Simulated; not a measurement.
# PrInPd2, r2SCAN: a self-consistent calculation at fixed positions

Program: an electronic-structure code (development build), plane waves with its own PAW datasets. The cell is a known structure type with other elements put in, at an estimated volume. It was generated, and needn't be a real material.

## Input

Lengths are in Å, energies in eV and positions fractional. Keys for the starting density, mixing and convergence are left out.

```yaml
crystal:
  lattice:
    - [0.0, 3.452262, 3.452262]
    - [3.452262, 0.0, 3.452262]
    - [3.452262, 3.452262, 0.0]
  atoms:
    - { symbol: Pr, position: [0.5, 0.5, 0.5] }
    - { symbol: In, position: [0.0, 0.0, 0.0] }
    - { symbol: Pd, position: [0.25, 0.25, 0.25] }
    - { symbol: Pd, position: [0.75, 0.75, 0.75] }
kpoints:
  mp_grid: { grid: [5, 5, 5], shift: [0.0, 0.0, 0.0] }
magnetization:
  spin_polarized: false
scf:
  occupations: { method: cold, width: 0.1946 }
hamiltonian:
  pseudopotentials: { kind: paw }
  xc: r2scan
basis:
  ecutwfc: 500
```

## Result

- Free energy: -26533.5630 eV per cell, -6633.3907 eV per atom (its zero depends on the PAW datasets)
- Energy extrapolated to zero smearing: -26533.5407 eV per cell
- Valence electrons: 62
- k-points at the start of the run: 63 (the crystal's symmetry wasn't imposed)
- Spin: not polarised

Electrons near each atom are the smooth valence density's integral over a sphere (radii in Å: Pr 1.40, In 1.40, Pd 1.40). The spheres may overlap, only waves up to 11 Å⁻¹ are summed, and the values aren't ionic charges.

| Atom | Electrons |
|---|---|
| Pr 1 | 10.46 |
| In 2 | 11.49 |
| Pd 3 | 17.31 |
| Pd 4 | 17.31 |

Long-wave Fourier components of the smooth valence density, as the integral over the cell of the density times exp(-iG·r), in electrons:

| h k l | d, Å | Re | Im |
|---|---|---|---|
| 1 1 1 | 3.986 | 1.58 | 0.00 |
| 0 1 0 | 3.986 | 1.58 | 0.00 |
| 1 0 0 | 3.986 | 1.58 | 0.00 |
| 0 0 1 | 3.986 | 1.58 | 0.00 |
| 0 1 1 | 3.452 | -10.7 | 0.00 |
| 1 0 1 | 3.452 | -10.7 | 0.00 |
| 1 1 0 | 3.452 | -10.7 | 0.00 |
| 1 1 2 | 2.441 | 29.2 | 0.00 |
| 1 2 1 | 2.441 | 29.2 | 0.00 |
| 1 -1 0 | 2.441 | 29.2 | 0.00 |
| 2 1 1 | 2.441 | 29.2 | 0.00 |
| 0 1 -1 | 2.441 | 29.2 | 0.00 |
| 1 0 -1 | 2.441 | 29.2 | 0.00 |
| 0 2 1 | 2.082 | 2.34 | 0.00 |

This state isn't known to be the ground state. Spin polarisation was switched off, and a magnetic state may lie much lower.
